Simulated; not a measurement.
# SrCrO3, HSE06: a self-consistent calculation at fixed positions

Program: an electronic-structure code (development build), plane waves with its own PAW datasets. The cell is a known structure type with other elements put in, at an estimated volume. It was generated, and needn't be a real material.

## Input

Lengths are in Å, energies in eV and positions fractional. Keys for the starting density, mixing and convergence are left out.

```yaml
crystal:
  lattice:
    - [3.98096306, 0.0, 0.0]
    - [0.0, 3.98096306, 0.0]
    - [0.0, 0.0, 3.98096306]
  atoms:
    - { symbol: Sr, position: [0.0, 0.0, 0.0] }
    - { symbol: Cr, position: [0.5, 0.5, 0.5] }
    - { symbol: O, position: [0.0, 0.0, 0.5] }
    - { symbol: O, position: [0.5, 0.0, 0.0] }
    - { symbol: O, position: [0.0, 0.5, 0.0] }
kpoints:
  mp_grid: { grid: [3, 3, 3], shift: [0, 0, 0] }
magnetization:
  spin_polarized: false
scf:
  occupations: { method: fermi_dirac }
hamiltonian:
  pseudopotentials: { kind: paw }
  xc: hse06
basis:
  ecutwfc: 420
```

## Result

The hybrid ran on the mesh above. Its free energy and density were then corrected to a 5×5×5 mesh, by adding the change that a PBE run showed between the two meshes.

- Free energy: -8612.4220 eV per cell, -1722.4844 eV per atom (its zero depends on the PAW datasets)
- Valence electrons: 42
- k-points at the start of the run: 4
- Spin: not polarised

Electrons near each atom are the smooth valence density's integral over a sphere (radii in Å: Sr 1.40, Cr 1.40, O 0.95). The spheres may overlap, only waves up to 11 Å⁻¹ are summed, and the values aren't ionic charges.

| Atom | Electrons |
|---|---|
| Sr 1 | 9.63 |
| Cr 2 | 12.29 |
| O 3 | 5.67 |
| O 4 | 5.67 |
| O 5 | 5.67 |

Long-wave Fourier components of the smooth valence density, as its integral over the cell times exp(-iG·r), in electrons:

| h k l | d, Å | Re | Im |
|---|---|---|---|
| 0 0 1 | 3.981 | 0.77 | 0.00 |
| 0 1 0 | 3.981 | 0.77 | 0.00 |
| 1 0 0 | 3.981 | 0.77 | 0.00 |
| 0 1 1 | 2.815 | 8.83 | 0.00 |
| 0 1 -1 | 2.815 | 8.83 | 0.00 |
| 1 0 1 | 2.815 | 8.83 | 0.00 |
| 1 0 -1 | 2.815 | 8.83 | 0.00 |
| 1 1 0 | 2.815 | 8.83 | 0.00 |
| 1 -1 0 | 2.815 | 8.83 | 0.00 |
| 1 1 1 | 2.298 | -15.2 | 0.00 |
| 1 1 -1 | 2.298 | -15.2 | 0.00 |
| 1 -1 1 | 2.298 | -15.2 | 0.00 |
| 1 -1 -1 | 2.298 | -15.2 | 0.00 |
| 0 0 2 | 1.990 | 18.1 | 0.00 |

This state isn't known to be the ground state.
